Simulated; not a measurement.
# Bi2Cl8Rb2, r2SCAN: a self-consistent calculation at fixed positions

Program: an electronic-structure code (development build), plane waves with its own PAW datasets. The cell is a known structure type with other elements put in, at an estimated volume. It was generated, and needn't be a real material.

## Input

Lengths are in Å, energies in eV and positions fractional. Keys for the starting density, mixing and convergence are left out.

```yaml
crystal:
  lattice:
    - [0.0, 7.085333, 0.0]
    - [7.085333, 0.0, 0.0]
    - [3.542667, 3.542667, -7.878475]
  atoms:
    - { symbol: Bi, position: [0.375, 0.125, 0.75] }
    - { symbol: Bi, position: [0.625, 0.875, 0.25] }
    - { symbol: Cl, position: [0.7084, 0.3717, 0.5796] }
    - { symbol: Cl, position: [0.8717, 0.712, 0.0796] }
    - { symbol: Cl, position: [0.212, 0.0487, 0.5796] }
    - { symbol: Cl, position: [0.5487, 0.2084, 0.0796] }
    - { symbol: Cl, position: [0.2916, 0.6283, 0.4204] }
    - { symbol: Cl, position: [0.1283, 0.288, 0.9204] }
    - { symbol: Cl, position: [0.788, 0.9513, 0.4204] }
    - { symbol: Cl, position: [0.4513, 0.7916, 0.9204] }
    - { symbol: Rb, position: [0.875, 0.625, 0.75] }
    - { symbol: Rb, position: [0.125, 0.375, 0.25] }
kpoints:
  mp_grid: { grid: [3, 3, 3], shift: [0.0, 0.0, 0.0] }
magnetization:
  spin_polarized: false
scf:
  occupations: { method: fermi_dirac }
  lower_state_search: "off"
hamiltonian:
  pseudopotentials: { kind: paw }
  xc: r2scan
basis:
  ecutwfc: 500
```

## Result

- Free energy: -40063.5002 eV per cell, -3338.6250 eV per atom (its zero depends on the PAW datasets)
- Energy extrapolated to zero smearing: -40063.5002 eV per cell
- Valence electrons: 104
- k-points at the start of the run: 6
- Spin: not polarised

Electrons near each atom are the smooth valence density's integral over a sphere (radii in Å: Bi 1.40, Cl 1.28, Rb 1.40). The spheres may overlap, only waves up to 11 Å⁻¹ are summed, and the values aren't ionic charges.

| Atom | Electrons |
|---|---|
| Bi 1 | 12.72 |
| Bi 2 | 12.72 |
| Cl 3 | 6.25 |
| Cl 4 | 6.25 |
| Cl 5 | 6.25 |
| Cl 6 | 6.25 |
| Cl 7 | 6.25 |
| Cl 8 | 6.25 |
| Cl 9 | 6.25 |
| Cl 10 | 6.25 |
| Rb 11 | 7.46 |
| Rb 12 | 7.46 |

Long-wave Fourier components of the smooth valence density, as its integral over the cell times exp(-iG·r), in electrons:

| h k l | d, Å | Re | Im |
|---|---|---|---|
| 0 1 0 | 6.462 | 10.8 | 0.00 |
| 0 1 1 | 6.462 | 10.8 | 0.00 |
| 1 0 0 | 6.462 | -10.8 | 0.00 |
| 1 0 1 | 6.462 | 10.8 | 0.00 |
| 1 1 0 | 4.228 | -32.2 | 0.00 |
| 1 1 2 | 4.228 | 32.2 | 0.00 |
| 1 -1 1 | 4.228 | 32.2 | 0.00 |
| 1 -1 -1 | 4.228 | -32.2 | 0.00 |
| 0 1 2 | 4.219 | -13.3 | 0.00 |
| 0 1 -1 | 4.219 | -13.3 | 0.00 |
| 1 0 2 | 4.219 | 13.3 | 0.00 |
| 1 0 -1 | 4.219 | -13.3 | 0.00 |
| 0 0 2 | 3.939 | -10.3 | 0.00 |
| 0 2 1 | 3.543 | 3.38 | 0.00 |

This state isn't known to be the ground state.
